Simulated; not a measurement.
# RbCd4As3, LDA: a self-consistent calculation at fixed positions

Program: an electronic-structure code (development build), plane waves with its own PAW datasets. The cell matches entry 4326073 of the Crystallography Open Database, at 0.973 times its volume per atom.

## Input

Lengths are in Å, energies in eV and positions fractional. Keys for the starting density, mixing and convergence are left out.

```yaml
crystal:
  lattice:
    - [4.434046, 0.0, 0.0]
    - [-2.217023, 3.84, 0.0]
    - [-2.217023, 1.28, 12.202078]
  atoms:
    - { symbol: Rb, position: [0.5, 0.5, 0.5] }
    - { symbol: Cd, position: [0.08647, 0.91353, 0.25941] }
    - { symbol: Cd, position: [0.91353, 0.08647, 0.74059] }
    - { symbol: Cd, position: [0.30242, 0.69758, 0.90726] }
    - { symbol: Cd, position: [0.69758, 0.30242, 0.09274] }
    - { symbol: As, position: [0.231, 0.769, 0.693] }
    - { symbol: As, position: [0.769, 0.231, 0.307] }
    - { symbol: As, position: [0.0, 0.0, 0.0] }
kpoints:
  mp_grid: { grid: [5, 5, 2], shift: [0.0, 0.0, 0.0] }
magnetization:
  spin_polarized: false
scf:
  occupations: { method: fermi_dirac }
  lower_state_search: "off"
hamiltonian:
  pseudopotentials: { kind: paw }
  xc: lda
basis:
  ecutwfc: 420
```

## Result

- Free energy: -49964.9170 eV per cell, -6245.6146 eV per atom (its zero depends on the PAW datasets)
- Energy extrapolated to zero smearing: -49964.9036 eV per cell
- Valence electrons: 134
- k-points at the start of the run: 18
- Spin: not polarised

Electrons near each atom are the smooth valence density's integral over a sphere (radii in Å: Rb 1.40, Cd 1.40, As 1.40). The spheres may overlap, only waves up to 11 Å⁻¹ are summed, and the values aren't ionic charges.

| Atom | Electrons |
|---|---|
| Rb 1 | 7.46 |
| Cd 2 | 18.82 |
| Cd 3 | 18.82 |
| Cd 4 | 18.75 |
| Cd 5 | 18.75 |
| As 6 | 14.14 |
| As 7 | 14.14 |
| As 8 | 14.06 |

Long-wave Fourier components of the smooth valence density, as its integral over the cell times exp(-iG·r), in electrons:

| h k l | d, Å | Re | Im |
|---|---|---|---|
| 0 0 1 | 12.202 | 26.0 | 0.00 |
| 0 0 2 | 6.101 | -21.3 | 0.00 |
| 0 0 3 | 4.067 | 27.3 | 0.00 |
| 0 1 0 | 3.819 | 25.3 | 0.00 |
| 1 0 0 | 3.819 | 25.3 | 0.00 |
| 1 -1 -1 | 3.819 | 25.3 | 0.00 |
| 0 1 1 | 3.758 | -15.5 | 0.00 |
| 1 0 -1 | 3.758 | -15.5 | 0.00 |
| 1 -1 0 | 3.758 | -15.5 | 0.00 |
| 1 0 1 | 3.541 | 26.6 | 0.00 |
| 1 -1 -2 | 3.541 | 26.6 | 0.00 |
| 0 1 -1 | 3.541 | 26.6 | 0.00 |
| 0 1 2 | 3.401 | -37.0 | 0.00 |
| 1 0 -2 | 3.401 | -37.0 | 0.00 |

This state isn't known to be the ground state.
